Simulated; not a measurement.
# Cd2Ce2, a composed functional: a self-consistent calculation at fixed positions

Program: an electronic-structure code (development build), plane waves with its own PAW datasets. The cell is strained, with displaced atoms. It was generated, and needn't be a real material.

## Input

Lengths are in Å, energies in eV and positions fractional. Keys for the starting density, mixing and convergence are left out.

```yaml
crystal:
  lattice:
    - [7.860496, -0.050424, 0.01209]
    - [-0.025212, 3.899743, 0.010069]
    - [0.006045, 0.010069, 3.908675]
  atoms:
    - { symbol: Cd, position: [0.999769, 0.002695, 0.025185] }
    - { symbol: Cd, position: [0.518231, 0.983488, 0.027617] }
    - { symbol: Ce, position: [0.251172, 0.481102, 0.536581] }
    - { symbol: Ce, position: [0.739433, 0.507054, 0.480484] }
kpoints:
  mp_grid: { grid: [3, 5, 5], shift: [0.5, 0.5, 0.5] }
magnetization:
  spin_polarized: false
scf:
  occupations: { method: fermi_dirac }
  lower_state_search: "off"
hamiltonian:
  pseudopotentials: { kind: paw }
  xc: { exchange: { b88: 0.28, rpw86: 0.72 }, correlation: pbe }
basis:
  ecutwfc: 420
```

## Result

- Free energy: -29836.3973 eV per cell, -7459.0993 eV per atom (its zero depends on the PAW datasets)
- Energy extrapolated to zero smearing: -29836.0898 eV per cell
- Valence electrons: 64
- k-points at the start of the run: 38
- Spin: not polarised

Electrons near each atom are the smooth valence density's integral over a sphere (radii in Å: Cd 1.40, Ce 1.40). The spheres may overlap, only waves up to 11 Å⁻¹ are summed, and the values aren't ionic charges.

| Atom | Electrons |
|---|---|
| Cd 1 | 18.78 |
| Cd 2 | 18.82 |
| Ce 3 | 9.26 |
| Ce 4 | 9.29 |

Long-wave Fourier components of the smooth valence density, as its integral over the cell times exp(-iG·r), in electrons:

| h k l | d, Å | Re | Im |
|---|---|---|---|
| 1 0 0 | 7.860 | -0.64 | 2.15 |
| 2 0 0 | 3.930 | 17.9 | -4.32 |
| 0 0 1 | 3.909 | 18.0 | -4.50 |
| 0 1 0 | 3.900 | 18.2 | 0.88 |
| 1 -1 0 | 3.511 | 1.71 | 3.47 |
| 1 0 1 | 3.504 | 2.86 | 1.84 |
| 1 0 -1 | 3.495 | -1.74 | 1.34 |
| 1 1 0 | 3.475 | -0.50 | -0.11 |
| 2 -1 0 | 2.786 | 32.6 | -3.74 |
| 2 0 1 | 2.776 | 31.9 | -6.90 |
| 0 1 1 | 2.768 | 32.9 | -3.22 |
| 2 0 -1 | 2.767 | 32.9 | 2.20 |
| 0 1 -1 | 2.753 | 32.1 | 5.92 |
| 2 1 0 | 2.750 | 32.8 | -1.01 |

This state isn't known to be the ground state.
